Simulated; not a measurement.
# Ca16N8, a composed functional: a self-consistent calculation at fixed positions

Program: an electronic-structure code (development build), plane waves with its own PAW datasets. The cell is strained, with displaced atoms. It was generated, and needn't be a real material.

## Input

Lengths are in Å, energies in eV and positions fractional. Keys for the starting density, mixing and convergence are left out.

```yaml
crystal:
  lattice:
    - [3.558179, 2.087263, -6.2343]
    - [-3.666261, 6.253559, -0.064712]
    - [7.335349, 4.105527, 6.337057]
  atoms:
    - { symbol: Ca, position: [0.220659, 0.290149, 0.031104] }
    - { symbol: Ca, position: [0.211086, 0.714802, 0.016723] }
    - { symbol: Ca, position: [0.466713, 0.487606, 0.274909] }
    - { symbol: Ca, position: [0.462622, 0.990803, 0.270329] }
    - { symbol: Ca, position: [0.752577, 0.75092, 0.506201] }
    - { symbol: Ca, position: [0.722068, 0.234177, 0.508936] }
    - { symbol: Ca, position: [0.961308, 0.99005, 0.763904] }
    - { symbol: Ca, position: [0.010114, 0.535826, 0.768607] }
    - { symbol: Ca, position: [0.020241, 0.500965, 0.221124] }
    - { symbol: Ca, position: [0.016492, 0.028839, 0.246285] }
    - { symbol: Ca, position: [0.271007, 0.767172, 0.480622] }
    - { symbol: Ca, position: [0.28307, 0.232628, 0.464321] }
    - { symbol: Ca, position: [0.536218, 0.002028, 0.730003] }
    - { symbol: Ca, position: [0.518356, 0.496282, 0.730762] }
    - { symbol: Ca, position: [0.770149, 0.230148, 0.986444] }
    - { symbol: Ca, position: [0.785119, 0.752052, 0.986405] }
    - { symbol: "N", position: [0.999385, 0.996834, 0.00103] }
    - { symbol: "N", position: [0.012339, 0.48373, 0.002999] }
    - { symbol: "N", position: [0.272259, 0.266119, 0.255969] }
    - { symbol: "N", position: [0.24282, 0.752504, 0.243894] }
    - { symbol: "N", position: [0.496031, 0.526352, 0.504015] }
    - { symbol: "N", position: [0.511226, 0.992788, 0.508931] }
    - { symbol: "N", position: [0.753431, 0.741462, 0.750025] }
    - { symbol: "N", position: [0.762648, 0.25397, 0.747041] }
kpoints:
  mp_grid: { grid: [3, 3, 2], shift: [0.0, 0.5, 0.0] }
magnetization:
  spin_polarized: false
scf:
  occupations: { method: cold, width: 0.0647 }
  lower_state_search: "off"
hamiltonian:
  pseudopotentials: { kind: paw }
  xc: { exchange: { pbe: 0.24, b88: 0.76 }, correlation: pbe }
basis:
  ecutwfc: 420
```

## Result

- Free energy: -32220.4370 eV per cell, -1342.5182 eV per atom (its zero depends on the PAW datasets)
- Energy extrapolated to zero smearing: -32220.4367 eV per cell
- Valence electrons: 200
- k-points at the start of the run: 10
- Spin: not polarised

Electrons near each atom are the smooth valence density's integral over a sphere (radii in Å: Ca 1.40, N 1.02). The spheres may overlap, only waves up to 11 Å⁻¹ are summed, and the values aren't ionic charges.

| Atom | Electrons |
|---|---|
| Ca 1 | 8.76 |
| Ca 2 | 8.67 |
| Ca 3 | 8.70 |
| Ca 4 | 8.58 |
| Ca 5 | 8.48 |
| Ca 6 | 8.54 |
| Ca 7 | 8.60 |
| Ca 8 | 8.50 |
| Ca 9 | 8.62 |
| Ca 10 | 8.47 |
| Ca 11 | 8.57 |
| Ca 12 | 8.67 |
| Ca 13 | 8.59 |
| Ca 14 | 8.52 |
| Ca 15 | 8.52 |
| Ca 16 | 8.55 |
| N 17 | 4.66 |
| N 18 | 4.85 |
| N 19 | 4.83 |
| N 20 | 4.70 |
| N 21 | 4.67 |
| N 22 | 4.75 |
| N 23 | 4.70 |
| N 24 | 4.65 |

Long-wave Fourier components of the smooth valence density, as the integral over the cell of the density times exp(-iG·r), in electrons:

| h k l | d, Å | Re | Im |
|---|---|---|---|
| 0 0 1 | 10.505 | -1.22 | -3.14 |
| 1 0 0 | 7.461 | 2.76 | -1.15 |
| 0 1 0 | 7.247 | -0.73 | 1.33 |
| 1 0 -1 | 6.267 | 74.6 | -1.09 |
| 0 1 -1 | 6.025 | -1.60 | -1.49 |
| 1 0 1 | 5.914 | 0.90 | -0.39 |
| 0 1 1 | 5.908 | -11.7 | 0.28 |
| 0 0 2 | 5.253 | -0.11 | 1.29 |
| 1 1 0 | 5.215 | -0.83 | 11.7 |
| 1 -1 0 | 5.182 | -0.76 | 4.15 |
| 1 1 -1 | 4.783 | 3.15 | 3.56 |
| 1 -1 -1 | 4.699 | -2.10 | 6.90 |
| 1 -1 1 | 4.598 | -1.83 | 3.93 |
| 1 1 1 | 4.567 | -6.05 | 7.02 |

This state isn't known to be the ground state.
